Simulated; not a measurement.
# Se8Ag4Er4, r2SCAN: a self-consistent calculation at fixed positions

Program: an electronic-structure code (development build), plane waves with its own PAW datasets. The cell is disordered. It was generated, and needn't be a real material.

## Input

Lengths are in Å, energies in eV and positions fractional. Keys for the starting density, mixing and convergence are left out.

```yaml
crystal:
  lattice:
    - [8.019354, -0.072891, -1.386566]
    - [-0.436966, 7.032427, 0.293291]
    - [-0.382318, -0.695713, 7.102717]
  atoms:
    - { symbol: Se, position: [0.108412, 0.893876, 0.909971] }
    - { symbol: Se, position: [0.152767, 0.939105, 0.526235] }
    - { symbol: Se, position: [0.83449, 0.272263, 0.469629] }
    - { symbol: Se, position: [0.460543, 0.419932, 0.719857] }
    - { symbol: Ag, position: [0.999356, 0.636725, 0.226768] }
    - { symbol: Ag, position: [0.807098, 0.876814, 0.452786] }
    - { symbol: Ag, position: [0.352263, 0.661103, 0.439595] }
    - { symbol: Ag, position: [0.414164, 0.774417, 0.872021] }
    - { symbol: Se, position: [0.57918, 0.619784, 0.203588] }
    - { symbol: Se, position: [0.147959, 0.29692, 0.637057] }
    - { symbol: Se, position: [0.922055, 0.173055, 0.82178] }
    - { symbol: Se, position: [0.974816, 0.024698, 0.186118] }
    - { symbol: Er, position: [0.475449, 0.098764, 0.426739] }
    - { symbol: Er, position: [0.657092, 0.230387, 0.051865] }
    - { symbol: Er, position: [0.823527, 0.580211, 0.778542] }
    - { symbol: Er, position: [0.25222, 0.361002, 0.072706] }
kpoints:
  mp_grid: { grid: [3, 3, 3], shift: [0.5, 0.5, 0.0] }
magnetization:
  spin_polarized: false
scf:
  occupations: { method: fermi_dirac, width: 0.0563 }
  lower_state_search: standard
hamiltonian:
  pseudopotentials: { kind: paw }
  xc: r2scan
basis:
  ecutwfc: 500
```

## Result

- Free energy: -122631.8768 eV per cell, -7664.4923 eV per atom (its zero depends on the PAW datasets)
- Energy extrapolated to zero smearing: -122631.4856 eV per cell
- Valence electrons: 292
- k-points at the start of the run: 14
- Spin: not polarised

Electrons near each atom are the smooth valence density's integral over a sphere (radii in Å: Se 1.40, Ag 1.40, Er 1.40). The spheres may overlap, only waves up to 11 Å⁻¹ are summed, and the values aren't ionic charges.

| Atom | Electrons |
|---|---|
| Se 1 | 14.99 |
| Se 2 | 15.03 |
| Se 3 | 15.15 |
| Se 4 | 15.15 |
| Ag 5 | 17.98 |
| Ag 6 | 18.02 |
| Ag 7 | 18.00 |
| Ag 8 | 17.94 |
| Se 9 | 14.99 |
| Se 10 | 15.09 |
| Se 11 | 15.14 |
| Se 12 | 15.04 |
| Er 13 | 19.92 |
| Er 14 | 19.95 |
| Er 15 | 19.90 |
| Er 16 | 19.91 |

Long-wave Fourier components of the smooth valence density, as the integral over the cell of the density times exp(-iG·r), in electrons:

| h k l | d, Å | Re | Im |
|---|---|---|---|
| 1 0 0 | 7.904 | 12.8 | -2.87 |
| 0 1 0 | 7.013 | -0.60 | -5.93 |
| 0 0 1 | 6.952 | -8.28 | -2.03 |
| 1 0 -1 | 5.927 | -5.15 | -3.57 |
| 1 -1 0 | 5.500 | 14.6 | 1.80 |
| 0 1 -1 | 5.124 | -29.3 | 1.93 |
| 1 1 0 | 5.024 | 36.2 | 0.20 |
| 0 1 1 | 4.770 | -8.97 | -16.9 |
| 1 0 1 | 4.718 | 10.7 | 4.82 |
| 1 -1 -1 | 4.543 | 3.20 | -9.08 |
| 1 1 -1 | 4.511 | -23.0 | -4.55 |
| 1 -1 1 | 4.115 | 6.03 | 1.29 |
| 2 0 0 | 3.952 | 14.5 | 25.2 |
| 2 0 -1 | 3.828 | 25.3 | -15.5 |

This state isn't known to be the ground state. Spin polarisation was switched off, and a magnetic state may lie much lower.
